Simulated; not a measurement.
# ErHg, r2SCAN: a self-consistent calculation at fixed positions

Program: an electronic-structure code (development build), plane waves with its own PAW datasets. The cell is a known structure type with other elements put in, then strained and with its atoms displaced. It was generated, and needn't be a real material.

## Input

Lengths are in Å, energies in eV and positions fractional. Keys for the starting density, mixing and convergence are left out.

```yaml
crystal:
  lattice:
    - [3.632678, -0.003446, 0.06447]
    - [-0.003446, 3.6315, 0.061175]
    - [0.06447, 0.061175, 3.527477]
  atoms:
    - { symbol: Er, position: [0.014791, 0.04141, 0.056407] }
    - { symbol: Hg, position: [0.452177, 0.32137, 0.559353] }
kpoints:
  mp_grid: { grid: [5, 5, 5], shift: [0.5, 0.5, 0.0] }
magnetization:
  spin_polarized: false
scf:
  occupations: { method: fermi_dirac, width: 0.027 }
  lower_state_search: standard
hamiltonian:
  pseudopotentials: { kind: paw }
  xc: r2scan
basis:
  ecutwfc: 500
```

## Result

- Free energy: -25924.0103 eV per cell, -12962.0051 eV per atom (its zero depends on the PAW datasets)
- Energy extrapolated to zero smearing: -25923.9800 eV per cell
- Valence electrons: 42
- k-points at the start of the run: 63
- Spin: not polarised

Electrons near each atom are the smooth valence density's integral over a sphere (radii in Å: Er 1.40, Hg 1.40). The spheres may overlap, only waves up to 11 Å⁻¹ are summed, and the values aren't ionic charges.

| Atom | Electrons |
|---|---|
| Er 1 | 20.25 |
| Hg 2 | 18.94 |

Long-wave Fourier components of the smooth valence density, as the integral over the cell of the density times exp(-iG·r), in electrons:

| h k l | d, Å | Re | Im |
|---|---|---|---|
| 1 0 0 | 3.631 | 2.41 | -5.79 |
| 0 1 0 | 3.630 | 9.46 | -17.2 |
| 0 0 1 | 3.524 | 1.83 | -0.39 |
| 1 0 1 | 2.576 | 22.5 | -6.42 |
| 0 1 1 | 2.573 | 18.5 | -0.20 |
| 1 -1 0 | 2.571 | 20.2 | -5.69 |
| 1 1 0 | 2.563 | 13.7 | 6.10 |
| 0 1 -1 | 2.486 | 13.4 | 11.5 |
| 1 0 -1 | 2.485 | 20.3 | 9.73 |
| 1 1 1 | 2.124 | 4.29 | -14.5 |
| 1 -1 1 | 2.078 | 7.65 | 5.56 |
| 1 -1 -1 | 2.076 | 2.05 | 8.89 |
| 1 1 -1 | 2.026 | 12.3 | -7.57 |
| 2 0 0 | 1.815 | 14.3 | 2.02 |

This state isn't known to be the ground state. Spin polarisation was switched off, and a magnetic state may lie much lower.
